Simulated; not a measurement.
# Zn2AgCu, PBE: a self-consistent calculation at fixed positions

Program: an electronic-structure code (development build), plane waves with its own PAW datasets. The cell is a known structure type with other elements put in, then strained and with its atoms displaced. It was generated, and needn't be a real material.

## Input

Lengths are in Å, energies in eV and positions fractional. Keys for the starting density, mixing and convergence are left out.

```yaml
crystal:
  lattice:
    - [-0.000346, 3.027882, 3.026829]
    - [3.026184, -0.000413, 3.026896]
    - [3.02577, 3.027534, 2.0e-06]
  atoms:
    - { symbol: Zn, position: [0.237349, 0.256181, 0.248424] }
    - { symbol: Zn, position: [0.749623, 0.74802, 0.773881] }
    - { symbol: Ag, position: [0.997592, 0.998453, 0.008368] }
    - { symbol: Cu, position: [0.501427, 0.485795, 0.509742] }
kpoints:
  mp_grid: { grid: [5, 5, 5], shift: [0.0, 0.0, 0.0] }
magnetization:
  spin_polarized: false
scf:
  occupations: { method: fermi_dirac }
  lower_state_search: "off"
hamiltonian:
  pseudopotentials: { kind: paw }
  xc: pbe
basis:
  ecutwfc: 420
```

## Result

- Free energy: -20853.8219 eV per cell, -5213.4555 eV per atom (its zero depends on the PAW datasets)
- Energy extrapolated to zero smearing: -20853.7977 eV per cell
- Valence electrons: 62
- k-points at the start of the run: 63
- Spin: not polarised

Electrons near each atom are the smooth valence density's integral over a sphere (radii in Å: Zn 1.40, Ag 1.40, Cu 1.40). The spheres may overlap, only waves up to 11 Å⁻¹ are summed, and the values aren't ionic charges.

| Atom | Electrons |
|---|---|
| Zn 1 | 11.47 |
| Zn 2 | 11.47 |
| Ag 3 | 18.37 |
| Cu 4 | 18.64 |

Long-wave Fourier components of the smooth valence density, as its integral over the cell times exp(-iG·r), in electrons:

| h k l | d, Å | Re | Im |
|---|---|---|---|
| 0 1 0 | 3.496 | -2.00 | -1.25 |
| 1 0 0 | 3.495 | -0.88 | 0.38 |
| 1 1 1 | 3.495 | -3.29 | -0.61 |
| 0 0 1 | 3.495 | -0.11 | 0.12 |
| 1 0 1 | 3.028 | 10.5 | -1.02 |
| 1 1 0 | 3.027 | 10.3 | 1.02 |
| 0 1 1 | 3.026 | 10.4 | 1.28 |
| 0 1 -1 | 2.141 | 34.2 | 3.11 |
| 1 -1 0 | 2.141 | 34.3 | -0.40 |
| 2 1 1 | 2.141 | 34.3 | -0.01 |
| 1 1 2 | 2.140 | 34.1 | -2.71 |
| 1 2 1 | 2.140 | 34.3 | 0.39 |
| 1 0 -1 | 2.140 | 34.3 | 2.72 |
| 1 -1 1 | 1.826 | -1.43 | 1.30 |

This state isn't known to be the ground state.
